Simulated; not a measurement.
# P4Co8, BLYP: a self-consistent calculation at fixed positions

Program: an electronic-structure code (development build), plane waves with its own PAW datasets. The cell is a crystal's, with a point defect. It was generated, and needn't be a real material.

## Input

Lengths are in Å, energies in eV and positions fractional. Keys for the starting density, mixing and convergence are left out.

```yaml
crystal:
  lattice:
    - [-2.698577, 5.42337, 2.621865]
    - [2.738968, -2.756969, 5.37469]
    - [2.669364, 2.695136, 0.003885]
  atoms:
    - { symbol: P, position: [0.980204, 0.026227, 0.015681] }
    - { symbol: Co, position: [0.990646, 0.483429, 0.548241] }
    - { symbol: P, position: [0.493318, 0.745906, 0.761487] }
    - { symbol: P, position: [0.481579, 0.235468, 0.284097] }
    - { symbol: Co, position: [0.115862, 0.225559, 0.460549] }
    - { symbol: Co, position: [0.104539, 0.694745, 0.92005] }
    - { symbol: Co, position: [0.614804, 0.934952, 0.168344] }
    - { symbol: P, position: [0.62888, 0.422287, 0.67313] }
    - { symbol: Co, position: [0.374221, 0.544063, 0.322966] }
    - { symbol: Co, position: [0.393664, 0.04441, 0.812659] }
    - { symbol: Co, position: [0.854307, 0.308168, 0.072001] }
    - { symbol: Co, position: [0.891885, 0.810451, 0.585574] }
kpoints:
  mp_grid: { grid: [3, 3, 5], shift: [0.5, 0.5, 0.0] }
magnetization:
  spin_polarized: false
scf:
  occupations: { method: fermi_dirac }
  lower_state_search: "off"
hamiltonian:
  pseudopotentials: { kind: paw }
  xc: blyp
basis:
  ecutwfc: 420
```

## Result

- Free energy: -44111.5870 eV per cell, -3675.9656 eV per atom (its zero depends on the PAW datasets)
- Energy extrapolated to zero smearing: -44111.3172 eV per cell
- Valence electrons: 156
- k-points at the start of the run: 23
- Spin: not polarised

Electrons near each atom are the smooth valence density's integral over a sphere (radii in Å: P 1.39, Co 1.39). The spheres may overlap, only waves up to 11 Å⁻¹ are summed, and the values aren't ionic charges.

| Atom | Electrons |
|---|---|
| P 1 | 5.07 |
| Co 2 | 17.68 |
| P 3 | 5.11 |
| P 4 | 5.29 |
| Co 5 | 17.19 |
| Co 6 | 16.82 |
| Co 7 | 17.10 |
| P 8 | 4.88 |
| Co 9 | 16.93 |
| Co 10 | 17.06 |
| Co 11 | 17.23 |
| Co 12 | 16.81 |

Long-wave Fourier components of the smooth valence density, as its integral over the cell times exp(-iG·r), in electrons:

| h k l | d, Å | Re | Im |
|---|---|---|---|
| 0 1 0 | 6.504 | -3.28 | 1.28 |
| 1 0 0 | 6.181 | 19.9 | -4.64 |
| 1 -1 0 | 4.997 | -21.2 | 11.5 |
| 1 1 0 | 4.097 | -23.6 | 5.74 |
| 1 0 1 | 3.635 | -9.30 | 22.8 |
| 0 0 1 | 3.617 | -6.90 | -1.23 |
| 1 -1 1 | 3.257 | 3.47 | -15.2 |
| 0 2 0 | 3.252 | 1.27 | 4.47 |
| 0 1 1 | 3.238 | 4.90 | 11.9 |
| 1 -2 0 | 3.143 | 0.93 | -13.1 |
| 1 1 1 | 3.096 | 16.0 | -13.8 |
| 2 0 0 | 3.091 | 26.8 | 13.1 |
| 0 1 -1 | 3.089 | 28.7 | -5.05 |
| 2 -1 0 | 3.032 | -8.44 | -14.3 |

This state isn't known to be the ground state.
